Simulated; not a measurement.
# Sb2Na2Ti2O, r2SCAN +U: a self-consistent calculation at fixed positions

Program: an electronic-structure code (development build), plane waves with its own PAW datasets. The cell is strained, with displaced atoms. It was generated, and needn't be a real material.

## Input

Lengths are in Å, energies in eV and positions fractional. Keys for the starting density, mixing and convergence are left out.

```yaml
crystal:
  lattice:
    - [0.078325, 4.127669, 0.060732]
    - [4.104268, 0.078325, -0.016368]
    - [2.123929, 1.981917, -8.43559]
  atoms:
    - { symbol: Sb, position: [0.145138, 0.135228, 0.749991] }
    - { symbol: Sb, position: [0.887585, 0.897314, 0.238722] }
    - { symbol: Na, position: [0.32021, 0.31327, 0.362528] }
    - { symbol: Na, position: [0.697941, 0.687446, 0.623684] }
    - { symbol: Ti, position: [0.473435, 0.998195, 0.99499], spin: 1.0 }
    - { symbol: Ti, position: [0.988186, 0.511816, 0.997301], spin: 1.0 }
    - { symbol: O, position: [0.495794, 0.496811, 0.99812] }
kpoints:
  mp_grid: { grid: [5, 5, 2], shift: [0.5, 0.5, 0.0] }
magnetization:
  spin_polarized: true
scf:
  occupations: { method: fermi_dirac }
hamiltonian:
  pseudopotentials: { kind: paw }
  xc: r2scan
  hubbard:
    projectors: all-electron-ortho-atomic
    sites: [{ species: Ti, l: d, u_eff: 5.07 }]
basis:
  ecutwfc: 500
```

## Result

- Free energy: -21551.4153 eV per cell, -3078.7736 eV per atom (its zero depends on the PAW datasets)
- Energy extrapolated to zero smearing: -21551.3959 eV per cell
- Valence electrons: 78
- k-points at the start of the run: 26
- Spin: collinear
- Total spin moment of the cell: about 2.0 μB

Electrons near each atom are the smooth valence density's integral over a sphere (radii in Å: Sb 1.40, Na 1.40, Ti 1.40, O 0.95). The spheres may overlap, only waves up to 11 Å⁻¹ are summed, and the values aren't ionic charges. The spin moments are the program's own, from other spheres that don't overlap.

| Atom | Electrons | Spin moment, μB |
|---|---|---|
| Sb 1 | 13.33 | -0.16 |
| Sb 2 | 13.35 | -0.18 |
| Na 3 | 8.29 | -0.02 |
| Na 4 | 8.29 | -0.02 |
| Ti 5 | 10.99 | 0.87 |
| Ti 6 | 10.98 | 0.95 |
| O 7 | 5.83 | -0.08 |

Long-wave Fourier components of the smooth valence density, as its integral over the cell times exp(-iG·r), in electrons:

| h k l | d, Å | Re | Im |
|---|---|---|---|
| 0 0 1 | 8.455 | 17.3 | 0.14 |
| 0 0 2 | 4.227 | -0.55 | -0.71 |
| 1 0 0 | 4.034 | 4.69 | -2.21 |
| 0 1 1 | 3.994 | 4.33 | -0.57 |
| 1 0 1 | 3.980 | 5.23 | -2.15 |
| 0 1 0 | 3.978 | 5.28 | -0.98 |
| 1 0 -1 | 3.376 | -5.37 | -0.11 |
| 0 1 2 | 3.330 | -4.94 | 2.21 |
| 0 1 -1 | 3.303 | -4.25 | 1.65 |
| 1 0 2 | 3.283 | -3.59 | -0.39 |
| 1 1 1 | 2.966 | 21.0 | -4.58 |
| 1 -1 0 | 2.854 | 20.7 | -2.82 |
| 0 0 3 | 2.818 | 26.2 | 2.26 |
| 1 1 0 | 2.811 | -18.3 | -0.54 |

This state isn't known to be the ground state.
